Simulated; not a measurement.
# Eu6Ga4, PBE: a self-consistent calculation at fixed positions

Program: an electronic-structure code (development build), plane waves with its own PAW datasets. The cell matches entry 8103655 of the Crystallography Open Database, at 0.987 times its volume per atom.

## Input

Lengths are in Å, energies in eV and positions fractional. Keys for the starting density, mixing and convergence are left out.

```yaml
crystal:
  lattice:
    - [4.32033009, 4.22625839, 0.0]
    - [4.32033009, -4.22625839, 0.0]
    - [2.74761048, 0.0, -8.16906729]
  atoms:
    - { symbol: Eu, position: [0.1745, 0.8255, 0.75] }
    - { symbol: Eu, position: [0.8255, 0.1745, 0.25] }
    - { symbol: Eu, position: [0.3346, 0.255, 0.9704] }
    - { symbol: Eu, position: [0.745, 0.6654, 0.5296] }
    - { symbol: Eu, position: [0.6654, 0.745, 0.0296] }
    - { symbol: Eu, position: [0.255, 0.3346, 0.4704] }
    - { symbol: Ga, position: [0.6953, 0.1181, 0.6597] }
    - { symbol: Ga, position: [0.8819, 0.3047, 0.8403] }
    - { symbol: Ga, position: [0.3047, 0.8819, 0.3403] }
    - { symbol: Ga, position: [0.1181, 0.6953, 0.1597] }
kpoints:
  mp_grid: { grid: [3, 3, 3], shift: [0.0, 0.0, 0.5] }
magnetization:
  spin_polarized: true
scf:
  occupations: { method: gaussian, width: 0.0557 }
hamiltonian:
  pseudopotentials: { kind: paw }
  xc: pbe
basis:
  ecutwfc: 420
```

## Result

- Free energy: -67735.1477 eV per cell, -6773.5148 eV per atom (its zero depends on the PAW datasets)
- Energy extrapolated to zero smearing: -67735.1362 eV per cell
- Valence electrons: 154
- k-points at the start of the run: 10
- Spin: collinear
- Total spin moment of the cell: about 42.7 μB

Electrons near each atom are the smooth valence density's integral over a sphere (radii in Å: Eu 1.40, Ga 1.40). The spheres may overlap, only waves up to 11 Å⁻¹ are summed, and the values aren't ionic charges. The spin moments are the program's own, from other spheres that don't overlap.

| Atom | Electrons | Spin moment, μB |
|---|---|---|
| Eu 1 | 14.77 | 6.88 |
| Eu 2 | 14.77 | 6.88 |
| Eu 3 | 14.79 | 6.81 |
| Eu 4 | 14.79 | 6.81 |
| Eu 5 | 14.79 | 6.81 |
| Eu 6 | 14.79 | 6.81 |
| Ga 7 | 11.97 | -0.02 |
| Ga 8 | 11.97 | -0.02 |
| Ga 9 | 11.97 | -0.02 |
| Ga 10 | 11.97 | -0.02 |

Long-wave Fourier components of the smooth valence density, as its integral over the cell times exp(-iG·r), in electrons:

| h k l | d, Å | Re | Im |
|---|---|---|---|
| 0 1 0 | 5.882 | 7.08 | 0.00 |
| 1 0 0 | 5.882 | 7.08 | 0.00 |
| 0 1 1 | 5.395 | 7.13 | 0.00 |
| 1 0 1 | 5.395 | -7.13 | 0.00 |
| 0 1 -1 | 4.327 | -8.64 | 0.00 |
| 1 0 -1 | 4.327 | 8.64 | 0.00 |
| 1 -1 0 | 4.226 | -8.93 | 0.00 |
| 1 1 0 | 4.095 | -0.49 | 0.00 |
| 0 0 2 | 4.085 | 3.11 | 0.00 |
| 0 1 2 | 3.785 | -4.97 | 0.00 |
| 1 0 2 | 3.785 | -4.97 | 0.00 |
| 1 -1 1 | 3.754 | 6.73 | 0.00 |
| 1 -1 -1 | 3.754 | -6.73 | 0.00 |
| 1 1 2 | 3.504 | -38.2 | 0.00 |

This state isn't known to be the ground state.
